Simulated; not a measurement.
# Eu2Si2K2S8, PBE: a self-consistent calculation at fixed positions

Program: an electronic-structure code (development build), plane waves with its own PAW datasets. The cell matches entry 4319634 of the Crystallography Open Database, at 1.010 times its volume per atom.

## Input

Lengths are in Å, energies in eV and positions fractional. Keys for the starting density, mixing and convergence are left out.

```yaml
crystal:
  lattice:
    - [6.446939, 0.0, 0.0]
    - [0.0, 6.603447, 0.0]
    - [-2.631407, 0.0, 8.181142]
  atoms:
    - { symbol: Eu, position: [0.27007, 0.21137, 0.44926] }
    - { symbol: Eu, position: [0.72993, 0.71137, 0.55074] }
    - { symbol: Si, position: [0.7165, 0.1785, 0.32] }
    - { symbol: Si, position: [0.2835, 0.6785, 0.68] }
    - { symbol: K, position: [0.2251, 0.1914, 0.934] }
    - { symbol: K, position: [0.7749, 0.6914, 0.066] }
    - { symbol: S, position: [0.4811, 0.9418, 0.7095] }
    - { symbol: S, position: [0.5189, 0.4418, 0.2905] }
    - { symbol: S, position: [0.5205, 0.4424, 0.7267] }
    - { symbol: S, position: [0.4795, 0.9424, 0.2733] }
    - { symbol: S, position: [0.9116, 0.1777, 0.1645] }
    - { symbol: S, position: [0.0884, 0.6777, 0.8355] }
    - { symbol: S, position: [0.0858, 0.6324, 0.4343] }
    - { symbol: S, position: [0.9142, 0.1324, 0.5657] }
kpoints:
  mp_grid: { grid: [3, 3, 3], shift: [0.0, 0.5, 0.5] }
magnetization:
  spin_polarized: false
scf:
  occupations: { method: fermi_dirac }
  lower_state_search: "off"
hamiltonian:
  pseudopotentials: { kind: paw }
  xc: pbe
basis:
  ecutwfc: 420
```

## Result

- Free energy: -29102.5952 eV per cell, -2078.7568 eV per atom (its zero depends on the PAW datasets)
- Energy extrapolated to zero smearing: -29101.7638 eV per cell
- Valence electrons: 108
- k-points at the start of the run: 10
- Spin: not polarised

Electrons near each atom are the smooth valence density's integral over a sphere (radii in Å: Eu 1.40, Si 1.40, K 1.40, S 1.32). The spheres may overlap, only waves up to 11 Å⁻¹ are summed, and the values aren't ionic charges.

| Atom | Electrons |
|---|---|
| Eu 1 | 14.68 |
| Eu 2 | 14.68 |
| Si 3 | 4.20 |
| Si 4 | 4.20 |
| K 5 | 7.82 |
| K 6 | 7.82 |
| S 7 | 5.46 |
| S 8 | 5.46 |
| S 9 | 5.44 |
| S 10 | 5.44 |
| S 11 | 5.44 |
| S 12 | 5.44 |
| S 13 | 5.44 |
| S 14 | 5.44 |

Long-wave Fourier components of the smooth valence density, as the integral over the cell of the density times exp(-iG·r), in electrons:

| h k l | d, Å | Re | Im |
|---|---|---|---|
| 0 0 1 | 8.181 | -25.9 | 0.00 |
| 1 0 0 | 6.137 | -5.19 | 0.00 |
| 1 0 -1 | 5.843 | 2.04 | 0.00 |
| 0 1 1 | 5.138 | -11.3 | -3.16 |
| 0 1 -1 | 5.138 | 11.3 | 3.16 |
| 1 1 0 | 4.495 | -24.7 | -5.95 |
| 1 -1 0 | 4.495 | 24.7 | -5.95 |
| 1 1 -1 | 4.376 | 10.2 | -0.90 |
| 1 -1 -1 | 4.376 | -10.2 | -0.90 |
| 1 0 1 | 4.316 | 8.54 | 0.00 |
| 0 0 2 | 4.091 | 12.5 | 0.00 |
| 1 0 -2 | 4.019 | -11.9 | 0.00 |
| 1 1 1 | 3.613 | 7.75 | -0.17 |
| 1 -1 1 | 3.613 | -7.75 | -0.17 |

This state isn't known to be the ground state. Spin polarisation was switched off, and a magnetic state may lie much lower.
